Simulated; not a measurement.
# N2Cd4, PBE: a self-consistent calculation at fixed positions

Program: an electronic-structure code (development build), plane waves with its own PAW datasets. The cell is a known structure type with other elements put in, at an estimated volume. It was generated, and needn't be a real material.

## Input

Lengths are in Å, energies in eV and positions fractional. Keys for the starting density, mixing and convergence are left out.

```yaml
crystal:
  lattice:
    - [0.0, 4.735756, 4.735756]
    - [4.735756, 0.0, 4.735756]
    - [4.735756, 4.735756, 0.0]
  atoms:
    - { symbol: "N", position: [0.0, 0.0, 0.0] }
    - { symbol: "N", position: [0.25, 0.25, 0.25] }
    - { symbol: Cd, position: [0.125, 0.125, 0.125] }
    - { symbol: Cd, position: [0.625, 0.125, 0.125] }
    - { symbol: Cd, position: [0.125, 0.125, 0.625] }
    - { symbol: Cd, position: [0.125, 0.625, 0.125] }
kpoints:
  mp_grid: { grid: [4, 4, 4], shift: [0.0, 0.0, 0.0] }
magnetization:
  spin_polarized: false
scf:
  occupations: { method: cold, width: 0.0664 }
  lower_state_search: "off"
hamiltonian:
  pseudopotentials: { kind: paw }
  xc: pbe
basis:
  ecutwfc: 420
```

## Result

- Free energy: -33781.3485 eV per cell, -5630.2247 eV per atom (its zero depends on the PAW datasets)
- Energy extrapolated to zero smearing: -33781.3453 eV per cell
- Valence electrons: 90
- k-points at the start of the run: 8
- Spin: not polarised

Electrons near each atom are the smooth valence density's integral over a sphere (radii in Å: N 1.02, Cd 1.40). The spheres may overlap, only waves up to 11 Å⁻¹ are summed, and the values aren't ionic charges.

| Atom | Electrons |
|---|---|
| N 1 | 4.92 |
| N 2 | 4.92 |
| Cd 3 | 18.95 |
| Cd 4 | 18.95 |
| Cd 5 | 18.95 |
| Cd 6 | 18.95 |

Long-wave Fourier components of the smooth valence density, as its integral over the cell times exp(-iG·r), in electrons:

| h k l | d, Å | Re | Im |
|---|---|---|---|
| 0 0 1 | 5.468 | 29.2 | -29.2 |
| 0 1 0 | 5.468 | 29.2 | -29.2 |
| 1 0 0 | 5.468 | 29.2 | -29.2 |
| 1 1 1 | 5.468 | 29.2 | 29.2 |
| 0 1 -1 | 3.349 | 7.60 | 0.00 |
| 1 0 -1 | 3.349 | 7.60 | 0.00 |
| 1 1 2 | 3.349 | 7.60 | 0.00 |
| 1 -1 0 | 3.349 | 7.60 | 0.00 |
| 1 2 1 | 3.349 | 7.60 | 0.00 |
| 2 1 1 | 3.349 | 7.60 | 0.00 |
| 0 1 2 | 2.856 | -15.1 | -15.1 |
| 0 2 1 | 2.856 | -15.1 | -15.1 |
| 1 0 2 | 2.856 | -15.1 | -15.1 |
| 1 1 -1 | 2.856 | -15.1 | 15.1 |

This state isn't known to be the ground state.
